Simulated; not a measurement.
# ErRh, r2SCAN +U: a self-consistent calculation at fixed positions

Program: an electronic-structure code (development build), plane waves with its own PAW datasets. The cell matches entry 1524190 of the Crystallography Open Database, at 1.037 times its volume per atom.

## Input

Lengths are in Å, energies in eV and positions fractional. Keys for the starting density, mixing and convergence are left out.

```yaml
crystal:
  lattice:
    - [3.40211112, 0.0, 0.0]
    - [0.0, 3.40211112, 0.0]
    - [0.0, 0.0, 3.40211112]
  atoms:
    - { symbol: Er, position: [0.0, 0.0, 0.0] }
    - { symbol: Rh, position: [0.5, 0.5, 0.5] }
kpoints:
  mp_grid: { grid: [5, 5, 5], shift: [0.5, 0.5, 0.5] }
magnetization:
  spin_polarized: true
scf:
  occupations: { method: fermi_dirac, width: 0.0125 }
hamiltonian:
  pseudopotentials: { kind: paw }
  xc: r2scan
  hubbard:
    projectors: all-electron-ortho-atomic
    sites:
      - { species: Er, l: f, u_eff: 4.62 }
      - { species: Rh, l: d, u_eff: 3.15 }
basis:
  ecutwfc: 500
```

## Result

- Free energy: -18514.6080 eV per cell, -9257.3040 eV per atom (its zero depends on the PAW datasets)
- Energy extrapolated to zero smearing: -18514.6077 eV per cell
- Valence electrons: 39
- k-points at the start of the run: 63 (the crystal's symmetry wasn't imposed)
- Spin: collinear
- Total spin moment of the cell: about 2.8 μB

Electrons near each atom are the smooth valence density's integral over a sphere (radii in Å: Er 1.40, Rh 1.40). The spheres may overlap, only waves up to 11 Å⁻¹ are summed, and the values aren't ionic charges. The spin moments are the program's own, from other spheres that don't overlap.

| Atom | Electrons | Spin moment, μB |
|---|---|---|
| Er 1 | 19.89 | 3.21 |
| Rh 2 | 16.31 | -0.80 |

Long-wave Fourier components of the smooth valence density, as its integral over the cell times exp(-iG·r), in electrons:

| h k l | d, Å | Re | Im |
|---|---|---|---|
| 0 0 1 | 3.402 | 3.60 | 0.00 |
| 0 1 0 | 3.402 | 3.60 | 0.00 |
| 1 0 0 | 3.402 | 3.60 | 0.00 |
| 0 1 1 | 2.406 | 20.7 | 0.00 |
| 0 1 -1 | 2.406 | 20.7 | 0.00 |
| 1 0 1 | 2.406 | 20.7 | 0.00 |
| 1 0 -1 | 2.406 | 20.7 | 0.00 |
| 1 1 0 | 2.406 | 20.7 | 0.00 |
| 1 -1 0 | 2.406 | 20.7 | 0.00 |
| 1 1 1 | 1.964 | 3.48 | 0.00 |
| 1 1 -1 | 1.964 | 3.48 | 0.00 |
| 1 -1 1 | 1.964 | 3.48 | 0.00 |
| 1 -1 -1 | 1.964 | 3.48 | 0.00 |
| 0 0 2 | 1.701 | 13.1 | 0.00 |

This state isn't known to be the ground state. An open f shell has many self-consistent states, and a run often ends in a higher one.
